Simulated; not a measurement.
# C2Cl6F6Si2, r2SCAN: a self-consistent calculation at fixed positions

Program: an electronic-structure code (development build), plane waves with its own PAW datasets. The cell is strained, with displaced atoms. It was generated, and needn't be a real material.

## Input

Lengths are in Å, energies in eV and positions fractional. Keys for the starting density, mixing and convergence are left out.

```yaml
crystal:
  lattice:
    - [5.804802, 4.646164, -0.087455]
    - [6.031634, -4.927655, -0.193112]
    - [0.450257, -0.077183, -6.365369]
  atoms:
    - { symbol: C, position: [0.354237, 0.352626, 0.23133] }
    - { symbol: C, position: [0.64383, 0.64402, 0.754252] }
    - { symbol: Cl, position: [0.296706, 0.954235, 0.206068] }
    - { symbol: Cl, position: [0.059559, 0.703962, 0.803178] }
    - { symbol: Cl, position: [0.687521, 0.062767, 0.81175] }
    - { symbol: Cl, position: [0.949845, 0.286161, 0.194646] }
    - { symbol: F, position: [0.376614, 0.358107, 0.024484] }
    - { symbol: F, position: [0.621981, 0.627684, 0.967958] }
    - { symbol: Cl, position: [0.170433, 0.16891, 0.646734] }
    - { symbol: Cl, position: [0.825015, 0.827958, 0.360706] }
    - { symbol: Si, position: [0.196358, 0.199039, 0.318011] }
    - { symbol: Si, position: [0.806355, 0.809303, 0.687512] }
    - { symbol: F, position: [0.515362, 0.288421, 0.310383] }
    - { symbol: F, position: [0.701814, 0.487366, 0.69097] }
    - { symbol: F, position: [0.475934, 0.717427, 0.681515] }
    - { symbol: F, position: [0.289487, 0.522707, 0.312738] }
kpoints:
  mp_grid: { grid: [3, 3, 3], shift: [0.5, 0.5, 0.0] }
magnetization:
  spin_polarized: false
scf:
  occupations: { method: fermi_dirac, width: 0.1162 }
  lower_state_search: "off"
hamiltonian:
  pseudopotentials: { kind: paw }
  xc: r2scan
basis:
  ecutwfc: 500
```

## Result

- Free energy: -13147.8448 eV per cell, -821.7403 eV per atom (its zero depends on the PAW datasets)
- Energy extrapolated to zero smearing: -13147.8448 eV per cell
- Valence electrons: 100
- k-points at the start of the run: 14
- Spin: not polarised

Electrons near each atom are the smooth valence density's integral over a sphere (radii in Å: C 1.06, Cl 1.28, F 0.96, Si 1.40). The spheres may overlap, only waves up to 11 Å⁻¹ are summed, and the values aren't ionic charges.

| Atom | Electrons |
|---|---|
| C 1 | 5.54 |
| C 2 | 5.67 |
| Cl 3 | 6.27 |
| Cl 4 | 6.28 |
| Cl 5 | 6.20 |
| Cl 6 | 6.33 |
| F 7 | 6.90 |
| F 8 | 6.87 |
| Cl 9 | 6.26 |
| Cl 10 | 6.27 |
| Si 11 | 4.39 |
| Si 12 | 4.05 |
| F 13 | 6.91 |
| F 14 | 6.92 |
| F 15 | 6.87 |
| F 16 | 6.77 |

Long-wave Fourier components of the smooth valence density, as its integral over the cell times exp(-iG·r), in electrons:

| h k l | d, Å | Re | Im |
|---|---|---|---|
| 0 1 0 | 7.596 | -12.7 | -0.66 |
| 1 0 0 | 7.264 | -15.4 | -1.05 |
| 0 0 1 | 6.352 | 1.44 | 0.24 |
| 1 1 0 | 5.889 | -2.46 | -0.10 |
| 0 1 1 | 5.067 | -23.7 | -2.28 |
| 1 0 1 | 4.885 | -23.2 | -0.36 |
| 1 -1 0 | 4.782 | 24.0 | -0.49 |
| 0 1 -1 | 4.699 | 14.9 | -1.07 |
| 1 0 -1 | 4.685 | 13.9 | 1.04 |
| 1 1 1 | 4.535 | 15.1 | 1.13 |
| 1 1 -1 | 4.130 | -13.6 | 0.39 |
| 1 -1 -1 | 3.858 | -0.08 | -0.21 |
| 0 2 0 | 3.798 | -10.1 | -1.79 |
| 1 -1 1 | 3.784 | 0.80 | -1.13 |

This state isn't known to be the ground state.
